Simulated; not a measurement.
# Br2Te2Bi2, r2SCAN: a self-consistent calculation at fixed positions

Program: an electronic-structure code (development build), plane waves with its own PAW datasets. The cell is a crystal's, with a point defect. It was generated, and needn't be a real material.

## Input

Lengths are in Å, energies in eV and positions fractional. Keys for the starting density, mixing and convergence are left out.

```yaml
crystal:
  lattice:
    - [6.208899, 3.542154, -0.000454]
    - [-2.134571, 3.65463, -0.071594]
    - [4.227677, -0.153956, 6.455956]
  atoms:
    - { symbol: Br, position: [0.11939, 0.193839, 0.415914] }
    - { symbol: Te, position: [0.629944, 0.727384, 0.417306] }
    - { symbol: Br, position: [0.29812, 0.375826, 0.713916] }
    - { symbol: Te, position: [0.811096, 0.861906, 0.720858] }
    - { symbol: Bi, position: [0.998027, 0.0203, 0.00101] }
    - { symbol: Bi, position: [0.503805, 0.488739, 0.004083] }
kpoints:
  mp_grid: { grid: [3, 5, 3], shift: [0.0, 0.5, 0.5] }
magnetization:
  spin_polarized: false
scf:
  occupations: { method: methfessel_paxton, width: 0.0524 }
  lower_state_search: "off"
hamiltonian:
  pseudopotentials: { kind: paw }
  xc: r2scan
basis:
  ecutwfc: 500
```

## Result

- Free energy: -44397.6395 eV per cell, -7399.6066 eV per atom (its zero depends on the PAW datasets)
- Energy extrapolated to zero smearing: -44397.6395 eV per cell
- Valence electrons: 76
- k-points at the start of the run: 23
- Spin: not polarised

Electrons near each atom are the smooth valence density's integral over a sphere (radii in Å: Br 1.40, Te 1.40, Bi 1.40). The spheres may overlap, only waves up to 11 Å⁻¹ are summed, and the values aren't ionic charges.

| Atom | Electrons |
|---|---|
| Br 1 | 6.06 |
| Te 2 | 13.97 |
| Br 3 | 6.04 |
| Te 4 | 14.01 |
| Bi 5 | 12.61 |
| Bi 6 | 12.63 |

Long-wave Fourier components of the smooth valence density, as the integral over the cell of the density times exp(-iG·r), in electrons:

| h k l | d, Å | Re | Im |
|---|---|---|---|
| 0 0 1 | 6.418 | 4.18 | 8.84 |
| 1 0 0 | 6.246 | -1.81 | 14.0 |
| 1 0 1 | 6.244 | -0.19 | 0.25 |
| 0 1 -1 | 4.059 | 1.51 | -14.0 |
| 0 1 0 | 3.977 | 4.18 | 11.1 |
| 1 0 -1 | 3.672 | 7.24 | -10.6 |
| 1 0 2 | 3.670 | -7.74 | -7.67 |
| 1 -1 1 | 3.657 | 4.16 | -0.56 |
| 1 1 0 | 3.624 | 3.61 | 0.28 |
| 2 0 1 | 3.574 | 4.29 | -0.17 |
| 1 -1 2 | 3.218 | 6.38 | 4.18 |
| 0 0 2 | 3.209 | 11.2 | 6.20 |
| 1 1 -1 | 3.197 | 40.9 | 9.02 |
| 1 -1 0 | 3.138 | 38.9 | 11.9 |

This state isn't known to be the ground state.
